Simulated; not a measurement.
# Te4Sm4Al2H6, r2SCAN: a self-consistent calculation at fixed positions

Program: an electronic-structure code (development build), plane waves with its own PAW datasets. The cell is a stack of two films. It was generated, and needn't be a real material.

## Input

Lengths are in Å, energies in eV and positions fractional. Keys for the starting density, mixing and convergence are left out.

```yaml
crystal:
  lattice:
    - [4.522401, -0.009247, -0.086942]
    - [-2.133224, -3.731978, 0.072464]
    - [-0.354751, -0.150335, 18.447254]
  atoms:
    - { symbol: Te, position: [0.270913, 0.257956, 0.055122] }
    - { symbol: Te, position: [0.948103, 0.579396, 0.232429] }
    - { symbol: Te, position: [0.612902, 0.927647, 0.423288] }
    - { symbol: Te, position: [0.301775, 0.299483, 0.614371] }
    - { symbol: Sm, position: [0.553403, 0.897949, 0.150411] }
    - { symbol: Sm, position: [0.274448, 0.24487, 0.332003] }
    - { symbol: Sm, position: [0.94337, 0.581167, 0.520938] }
    - { symbol: Sm, position: [0.558725, 0.871982, 0.697193] }
    - { symbol: Al, position: [0.253187, 0.041666, 0.823278] }
    - { symbol: Al, position: [0.651191, 0.759025, 0.944367] }
    - { symbol: H, position: [0.031399, 0.639937, 0.805943] }
    - { symbol: H, position: [0.942681, 0.000314, 0.882301] }
    - { symbol: H, position: [0.814743, 0.517036, 0.96255] }
    - { symbol: H, position: [0.472271, 0.451204, 0.864879] }
    - { symbol: H, position: [0.522744, 0.019426, 0.776161] }
    - { symbol: H, position: [0.417961, 0.937449, 0.916982] }
kpoints:
  mp_grid: { grid: [5, 5, 1], shift: [0.0, 0.0, 0.5] }
magnetization:
  spin_polarized: false
scf:
  occupations: { method: fermi_dirac }
  lower_state_search: standard
hamiltonian:
  pseudopotentials: { kind: paw }
  xc: r2scan
basis:
  ecutwfc: 500
```

## Result

- Free energy: -62177.3026 eV per cell, -3886.0814 eV per atom (its zero depends on the PAW datasets)
- Energy extrapolated to zero smearing: -62177.0678 eV per cell
- Valence electrons: 140
- k-points at the start of the run: 13
- Spin: not polarised

Electrons near each atom are the smooth valence density's integral over a sphere (radii in Å: Te 1.40, Sm 1.40, Al 1.40, H 0.66). The spheres may overlap, only waves up to 11 Å⁻¹ are summed, and the values aren't ionic charges.

| Atom | Electrons |
|---|---|
| Te 1 | 14.25 |
| Te 2 | 14.40 |
| Te 3 | 14.36 |
| Te 4 | 14.44 |
| Sm 5 | 13.80 |
| Sm 6 | 13.76 |
| Sm 7 | 13.78 |
| Sm 8 | 14.03 |
| Al 9 | 2.48 |
| Al 10 | 2.30 |
| H 11 | 0.70 |
| H 12 | 0.75 |
| H 13 | 0.70 |
| H 14 | 0.70 |
| H 15 | 0.89 |
| H 16 | 0.71 |

Long-wave Fourier components of the smooth valence density, as its integral over the cell times exp(-iG·r), in electrons:

| h k l | d, Å | Re | Im |
|---|---|---|---|
| 0 0 1 | 18.435 | -20.7 | -19.8 |
| 0 0 2 | 9.217 | -1.98 | -21.8 |
| 0 0 3 | 6.145 | 5.05 | -3.93 |
| 0 0 4 | 4.609 | -5.90 | 3.60 |
| 1 0 0 | 3.930 | -15.9 | -10.4 |
| 1 0 -1 | 3.863 | -2.64 | 2.29 |
| 1 0 1 | 3.824 | -1.64 | -13.3 |
| 1 -1 0 | 3.804 | 3.82 | 7.71 |
| 1 -1 -1 | 3.756 | 10.3 | -4.80 |
| 0 1 0 | 3.736 | 4.20 | -1.66 |
| 1 -1 1 | 3.696 | 0.18 | 2.91 |
| 0 0 5 | 3.687 | -1.19 | -7.49 |
| 0 1 1 | 3.673 | 2.01 | -0.86 |
| 0 1 -1 | 3.650 | 5.23 | -6.65 |

This state isn't known to be the ground state.
